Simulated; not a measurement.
# Ge8Li8, PBE: a self-consistent calculation at fixed positions

Program: an electronic-structure code (development build), plane waves with its own PAW datasets. The cell is a slab in vacuum. It was generated, and needn't be a real material.

## Input

Lengths are in Å, energies in eV and positions fractional. Keys for the starting density, mixing and convergence are left out.

```yaml
crystal:
  lattice:
    - [5.65275, 0.0, 0.0]
    - [-0.030372, -9.544495, 0.0]
    - [0.0, 0.0, 12.271977]
  atoms:
    - { symbol: Ge, position: [0.604645, 0.9652, 0.08713] }
    - { symbol: Ge, position: [0.342133, 0.856117, 0.229834] }
    - { symbol: Ge, position: [0.097426, 0.062342, 0.296716] }
    - { symbol: Ge, position: [0.854904, 0.1358, 0.146881] }
    - { symbol: Ge, position: [0.866649, 0.543442, 0.299678] }
    - { symbol: Ge, position: [0.128117, 0.635905, 0.15507] }
    - { symbol: Ge, position: [0.364224, 0.430503, 0.086271] }
    - { symbol: Ge, position: [0.636916, 0.363614, 0.225926] }
    - { symbol: Li, position: [0.06916, 0.898241, 0.047942] }
    - { symbol: Li, position: [0.818826, 0.836671, 0.286221] }
    - { symbol: Li, position: [0.573488, 0.114214, 0.332449] }
    - { symbol: Li, position: [0.321199, 0.194545, 0.102293] }
    - { symbol: Li, position: [0.441414, 0.633887, 0.317864] }
    - { symbol: Li, position: [0.677508, 0.673409, 0.1115] }
    - { symbol: Li, position: [0.936096, 0.39075, 0.051455] }
    - { symbol: Li, position: [0.183478, 0.300734, 0.291714] }
kpoints:
  mp_grid: { grid: [3, 2, 1], shift: [0.5, 0.0, 0.0] }
magnetization:
  spin_polarized: false
scf:
  occupations: { method: fermi_dirac }
  lower_state_search: "off"
hamiltonian:
  pseudopotentials: { kind: paw }
  xc: pbe
basis:
  ecutwfc: 420
```

## Result

- Free energy: -35997.0875 eV per cell, -2249.8180 eV per atom (its zero depends on the PAW datasets)
- Energy extrapolated to zero smearing: -35996.9833 eV per cell
- Valence electrons: 136
- k-points at the start of the run: 4
- Spin: not polarised

Electrons near each atom are the smooth valence density's integral over a sphere (radii in Å: Ge 1.40, Li 1.40). The spheres may overlap, only waves up to 11 Å⁻¹ are summed, and the values aren't ionic charges.

| Atom | Electrons |
|---|---|
| Ge 1 | 13.00 |
| Ge 2 | 13.00 |
| Ge 3 | 12.99 |
| Ge 4 | 13.11 |
| Ge 5 | 12.99 |
| Ge 6 | 13.00 |
| Ge 7 | 13.00 |
| Ge 8 | 13.08 |
| Li 9 | 2.51 |
| Li 10 | 2.60 |
| Li 11 | 2.52 |
| Li 12 | 2.83 |
| Li 13 | 2.72 |
| Li 14 | 2.61 |
| Li 15 | 2.62 |
| Li 16 | 2.74 |

Long-wave Fourier components of the smooth valence density, as its integral over the cell times exp(-iG·r), in electrons:

| h k l | d, Å | Re | Im |
|---|---|---|---|
| 0 0 1 | 12.272 | 40.8 | -105 |
| 0 1 0 | 9.544 | 0.50 | -4.13 |
| 0 1 1 | 7.534 | -1.30 | -2.51 |
| 0 1 -1 | 7.534 | 2.81 | -2.86 |
| 0 0 2 | 6.136 | -43.7 | -40.3 |
| 1 0 0 | 5.653 | 1.66 | 0.31 |
| 0 1 2 | 5.161 | -0.81 | -2.26 |
| 0 1 -2 | 5.161 | 3.45 | -1.58 |
| 1 0 1 | 5.134 | -8.81 | -6.32 |
| 1 0 -1 | 5.134 | -10.2 | 3.25 |
| 1 -1 0 | 4.870 | -12.5 | -0.71 |
| 1 1 0 | 4.857 | 12.3 | 0.84 |
| 0 2 0 | 4.772 | 24.4 | -0.78 |
| 1 -1 1 | 4.527 | -14.2 | 29.2 |

This state isn't known to be the ground state.
